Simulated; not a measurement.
# MnCl2, a composed functional: a self-consistent calculation at fixed positions

Program: an electronic-structure code (development build), plane waves with its own PAW datasets. The cell is a known structure type with other elements put in, at an estimated volume. It was generated, and needn't be a real material.

## Input

Lengths are in Å, energies in eV and positions fractional. Keys for the starting density, mixing and convergence are left out.

```yaml
crystal:
  lattice:
    - [3.80266327, 0.0, 0.0]
    - [-1.90133113, 3.29320427, 0.0]
    - [-1.90133113, 1.09773207, 5.82374046]
  atoms:
    - { symbol: Mn, position: [0.0, 0.0, 0.0] }
    - { symbol: Cl, position: [0.245, 0.755, 0.735] }
    - { symbol: Cl, position: [0.755, 0.245, 0.265] }
kpoints:
  mp_grid: { grid: [6, 6, 3], shift: [0.0, 0.0, 0.0] }
magnetization:
  spin_polarized: false
scf:
  occupations: { method: cold, width: 0.0791 }
  lower_state_search: "off"
hamiltonian:
  pseudopotentials: { kind: paw }
  xc: { exchange: { pbe: 0.9, rpbe: 0.1 }, correlation: lyp }
basis:
  ecutwfc: 420
```

## Result

- Free energy: -6062.4800 eV per cell, -2020.8267 eV per atom (its zero depends on the PAW datasets)
- Energy extrapolated to zero smearing: -6062.4765 eV per cell
- Valence electrons: 29
- k-points at the start of the run: 34
- Spin: not polarised

Electrons near each atom are the smooth valence density's integral over a sphere (radii in Å: Mn 1.40, Cl 1.28). The spheres may overlap, only waves up to 11 Å⁻¹ are summed, and the values aren't ionic charges.

| Atom | Electrons |
|---|---|
| Mn 1 | 13.78 |
| Cl 2 | 6.12 |
| Cl 3 | 6.12 |

Long-wave Fourier components of the smooth valence density, as its integral over the cell times exp(-iG·r), in electrons:

| h k l | d, Å | Re | Im |
|---|---|---|---|
| 0 0 1 | 5.824 | 12.1 | 0.00 |
| 1 0 0 | 3.236 | 11.0 | 0.00 |
| 0 1 0 | 3.236 | 11.0 | 0.00 |
| 1 -1 -1 | 3.236 | 11.0 | 0.00 |
| 0 1 1 | 3.082 | 3.28 | 0.00 |
| 1 0 -1 | 3.082 | 3.28 | 0.00 |
| 1 -1 0 | 3.082 | 3.28 | 0.00 |
| 0 0 2 | 2.912 | 3.60 | 0.00 |
| 0 1 -1 | 2.630 | 15.0 | 0.00 |
| 1 0 1 | 2.630 | 15.0 | 0.00 |
| 1 -1 -2 | 2.630 | 15.0 | 0.00 |
| 0 1 2 | 2.397 | 9.54 | 0.00 |
| 1 0 -2 | 2.397 | 9.54 | 0.00 |
| 1 -1 1 | 2.397 | 9.54 | 0.00 |

This state isn't known to be the ground state.
